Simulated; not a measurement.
# Ba4Ni2O12W2, PBE +U: a self-consistent calculation at fixed positions

Program: an electronic-structure code (development build), plane waves with its own PAW datasets. The cell is a known structure type with other elements put in, at an estimated volume. It was generated, and needn't be a real material.

## Input

Lengths are in Å, energies in eV and positions fractional. Keys for the starting density, mixing and convergence are left out.

```yaml
crystal:
  lattice:
    - [0.0, 4.09784198, 4.09784198]
    - [8.19568397, 0.0, 8.19568397]
    - [4.09784198, 4.09784198, 0.0]
  atoms:
    - { symbol: Ba, position: [0.25, 0.125, 0.25] }
    - { symbol: Ba, position: [0.25, 0.625, 0.25] }
    - { symbol: Ba, position: [0.75, 0.375, 0.75] }
    - { symbol: Ba, position: [0.75, 0.875, 0.75] }
    - { symbol: Ni, position: [0.0, 0.0, 0.0], spin: 2.0 }
    - { symbol: Ni, position: [0.0, 0.5, 0.0], spin: 2.0 }
    - { symbol: O, position: [0.738, 0.131, 0.262] }
    - { symbol: O, position: [0.738, 0.631, 0.262] }
    - { symbol: O, position: [0.262, 0.369, 0.262] }
    - { symbol: O, position: [0.262, 0.869, 0.262] }
    - { symbol: O, position: [0.262, 0.369, 0.738] }
    - { symbol: O, position: [0.262, 0.869, 0.738] }
    - { symbol: O, position: [0.738, 0.131, 0.738] }
    - { symbol: O, position: [0.738, 0.631, 0.738] }
    - { symbol: O, position: [0.262, 0.131, 0.738] }
    - { symbol: O, position: [0.262, 0.631, 0.738] }
    - { symbol: O, position: [0.738, 0.369, 0.262] }
    - { symbol: O, position: [0.738, 0.869, 0.262] }
    - { symbol: W, position: [0.5, 0.25, 0.5], spin: 1.0 }
    - { symbol: W, position: [0.5, 0.75, 0.5], spin: 1.0 }
kpoints:
  mp_grid: { grid: [4, 2, 4], shift: [0.0, 0.5, 0.0] }
magnetization:
  spin_polarized: true
scf:
  occupations: { method: fermi_dirac }
hamiltonian:
  pseudopotentials: { kind: paw }
  xc: pbe
  hubbard:
    projectors: all-electron-ortho-atomic
    sites: [{ species: Ni, l: d, u: 7.08, j: 0.43 }]
total_charge: 1
basis:
  ecutwfc: 420
```

## Result

- Free energy: -63080.9916 eV per cell, -3154.0496 eV per atom (its zero depends on the PAW datasets)
- Energy extrapolated to zero smearing: -63080.8501 eV per cell
- Valence electrons: 175
- k-points at the start of the run: 5
- Spin: collinear
- Total spin moment of the cell: about 3.9 μB

Electrons near each atom are the smooth valence density's integral over a sphere (radii in Å: Ba 1.40, Ni 1.38, O 0.95, W 1.40). The spheres may overlap, only waves up to 11 Å⁻¹ are summed, and the values aren't ionic charges. The spin moments are the program's own, from other spheres that don't overlap.

| Atom | Electrons | Spin moment, μB |
|---|---|---|
| Ba 1 | 7.36 | 0.00 |
| Ba 2 | 7.36 | 0.00 |
| Ba 3 | 7.36 | 0.00 |
| Ba 4 | 7.36 | 0.00 |
| Ni 5 | 17.18 | 1.77 |
| Ni 6 | 17.18 | 1.77 |
| O 7 | 5.68 | 0.01 |
| O 8 | 5.68 | 0.01 |
| O 9 | 5.68 | 0.01 |
| O 10 | 5.68 | 0.01 |
| O 11 | 5.68 | 0.01 |
| O 12 | 5.68 | 0.01 |
| O 13 | 5.68 | 0.01 |
| O 14 | 5.68 | 0.01 |
| O 15 | 5.68 | 0.01 |
| O 16 | 5.68 | 0.01 |
| O 17 | 5.68 | 0.01 |
| O 18 | 5.68 | 0.01 |
| W 19 | 13.22 | 0.02 |
| W 20 | 13.22 | 0.02 |

Long-wave Fourier components of the smooth valence density, as its integral over the cell times exp(-iG·r), in electrons:

| h k l | d, Å | Re | Im |
|---|---|---|---|
| 0 2 0 | 4.732 | 5.94 | 0.00 |
| 0 0 1 | 4.732 | 5.94 | 0.00 |
| 1 0 0 | 4.732 | 5.94 | 0.00 |
| 1 2 1 | 4.732 | 5.94 | 0.00 |
| 0 2 1 | 4.098 | 48.2 | 0.00 |
| 1 0 1 | 4.098 | 48.2 | 0.00 |
| 1 2 0 | 4.098 | 48.2 | 0.00 |
| 0 2 -1 | 2.898 | 35.6 | 0.00 |
| 1 4 1 | 2.898 | 35.6 | 0.00 |
| 1 -2 0 | 2.898 | 35.6 | 0.00 |
| 1 0 -1 | 2.898 | 35.6 | 0.00 |
| 1 2 2 | 2.898 | 35.6 | 0.00 |
| 2 2 1 | 2.898 | 35.6 | 0.00 |
| 1 4 0 | 2.471 | 14.2 | 0.00 |

This state isn't known to be the ground state.
